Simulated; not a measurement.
# ZrMg, PBE: a self-consistent calculation at fixed positions

Program: an electronic-structure code (development build), plane waves with its own PAW datasets. The cell is a known structure type with other elements put in, then strained and with its atoms displaced. It was generated, and needn't be a real material.

## Input

Lengths are in Å, energies in eV and positions fractional. Keys for the starting density, mixing and convergence are left out.

```yaml
crystal:
  lattice:
    - [3.157511, -0.000639, -0.011717]
    - [-0.000639, 3.150253, -0.016183]
    - [-0.011717, -0.016183, 3.139899]
  atoms:
    - { symbol: Zr, position: [0.971449, 0.994791, 0.994344] }
    - { symbol: Mg, position: [0.503457, 0.488021, 0.477405] }
kpoints:
  mp_grid: { grid: [6, 6, 6], shift: [0.5, 0.5, 0.0] }
magnetization:
  spin_polarized: false
scf:
  occupations: { method: cold, width: 0.0797 }
  lower_state_search: "off"
hamiltonian:
  pseudopotentials: { kind: paw }
  xc: pbe
basis:
  ecutwfc: 420
```

## Result

- Free energy: -6106.0378 eV per cell, -3053.0189 eV per atom (its zero depends on the PAW datasets)
- Energy extrapolated to zero smearing: -6106.0377 eV per cell
- Valence electrons: 22
- k-points at the start of the run: 108
- Spin: not polarised

Electrons near each atom are the smooth valence density's integral over a sphere (radii in Å: Zr 1.40, Mg 1.40). The spheres may overlap, only waves up to 11 Å⁻¹ are summed, and the values aren't ionic charges.

| Atom | Electrons |
|---|---|
| Zr 1 | 10.44 |
| Mg 2 | 9.76 |

Long-wave Fourier components of the smooth valence density, as its integral over the cell times exp(-iG·r), in electrons:

| h k l | d, Å | Re | Im |
|---|---|---|---|
| 1 0 0 | 3.157 | -1.10 | 1.30 |
| 0 1 0 | 3.150 | -0.99 | -0.35 |
| 0 0 1 | 3.140 | -0.96 | -0.82 |
| 0 1 -1 | 2.235 | 9.95 | -0.42 |
| 1 0 -1 | 2.235 | 9.85 | -0.45 |
| 1 -1 0 | 2.231 | 9.90 | -0.03 |
| 1 1 0 | 2.229 | 9.87 | 1.14 |
| 1 0 1 | 2.218 | 9.77 | 1.54 |
| 0 1 1 | 2.212 | 9.72 | 1.57 |
| 1 1 -1 | 1.829 | -2.79 | 0.91 |
| 1 -1 1 | 1.820 | -2.82 | 0.22 |
| 1 -1 -1 | 1.817 | -2.65 | 1.53 |
| 1 1 1 | 1.807 | -2.77 | -0.41 |
| 2 0 0 | 1.579 | 6.53 | 0.44 |

This state isn't known to be the ground state.
